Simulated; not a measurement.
# O3SrHf, PBE: a self-consistent calculation at fixed positions

Program: an electronic-structure code (development build), plane waves with its own PAW datasets. The cell is strained, with displaced atoms. It was generated, and needn't be a real material.

## Input

Lengths are in Å, energies in eV and positions fractional. Keys for the starting density, mixing and convergence are left out.

```yaml
crystal:
  lattice:
    - [4.127123, -0.159991, 0.034928]
    - [-0.159991, 4.187068, 0.053227]
    - [0.034928, 0.053227, 4.335307]
  atoms:
    - { symbol: O, position: [0.515808, 0.985591, 0.985655] }
    - { symbol: O, position: [0.017973, 0.508922, 0.001338] }
    - { symbol: O, position: [0.014468, 0.005055, 0.505901] }
    - { symbol: Sr, position: [0.502355, 0.504149, 0.507929] }
    - { symbol: Hf, position: [0.984691, 0.965827, 0.01322] }
kpoints:
  mp_grid: { grid: [5, 4, 4], shift: [0.5, 0.5, 0.0] }
magnetization:
  spin_polarized: false
scf:
  occupations: { method: fermi_dirac }
  lower_state_search: "off"
hamiltonian:
  pseudopotentials: { kind: paw }
  xc: pbe
basis:
  ecutwfc: 420
```

## Result

- Free energy: -20976.4345 eV per cell, -4195.2869 eV per atom (its zero depends on the PAW datasets)
- Energy extrapolated to zero smearing: -20976.4345 eV per cell
- Valence electrons: 54
- k-points at the start of the run: 40
- Spin: not polarised

Electrons near each atom are the smooth valence density's integral over a sphere (radii in Å: O 0.95, Sr 1.40, Hf 1.40). The spheres may overlap, only waves up to 11 Å⁻¹ are summed, and the values aren't ionic charges.

| Atom | Electrons |
|---|---|
| O 1 | 5.75 |
| O 2 | 5.74 |
| O 3 | 5.67 |
| Sr 4 | 7.94 |
| Hf 5 | 24.50 |

Long-wave Fourier components of the smooth valence density, as the integral over the cell of the density times exp(-iG·r), in electrons:

| h k l | d, Å | Re | Im |
|---|---|---|---|
| 0 0 1 | 4.334 | 19.6 | -0.76 |
| 0 1 0 | 4.177 | 19.1 | 5.17 |
| 1 0 0 | 4.117 | 19.3 | 1.51 |
| 1 -1 0 | 3.052 | 17.6 | -1.15 |
| 0 1 1 | 3.047 | 17.4 | 3.40 |
| 1 0 1 | 3.012 | 17.4 | 0.01 |
| 0 1 -1 | 2.969 | 16.5 | 5.39 |
| 1 0 -1 | 2.959 | 17.0 | 3.89 |
| 1 1 0 | 2.825 | 15.8 | 5.19 |
| 1 -1 -1 | 2.502 | -0.12 | 0.61 |
| 1 -1 1 | 2.489 | -0.51 | -1.88 |
| 1 1 1 | 2.400 | -0.28 | 4.61 |
| 1 1 -1 | 2.335 | -0.90 | 6.77 |
| 0 0 2 | 2.167 | 26.0 | -2.18 |

This state isn't known to be the ground state.
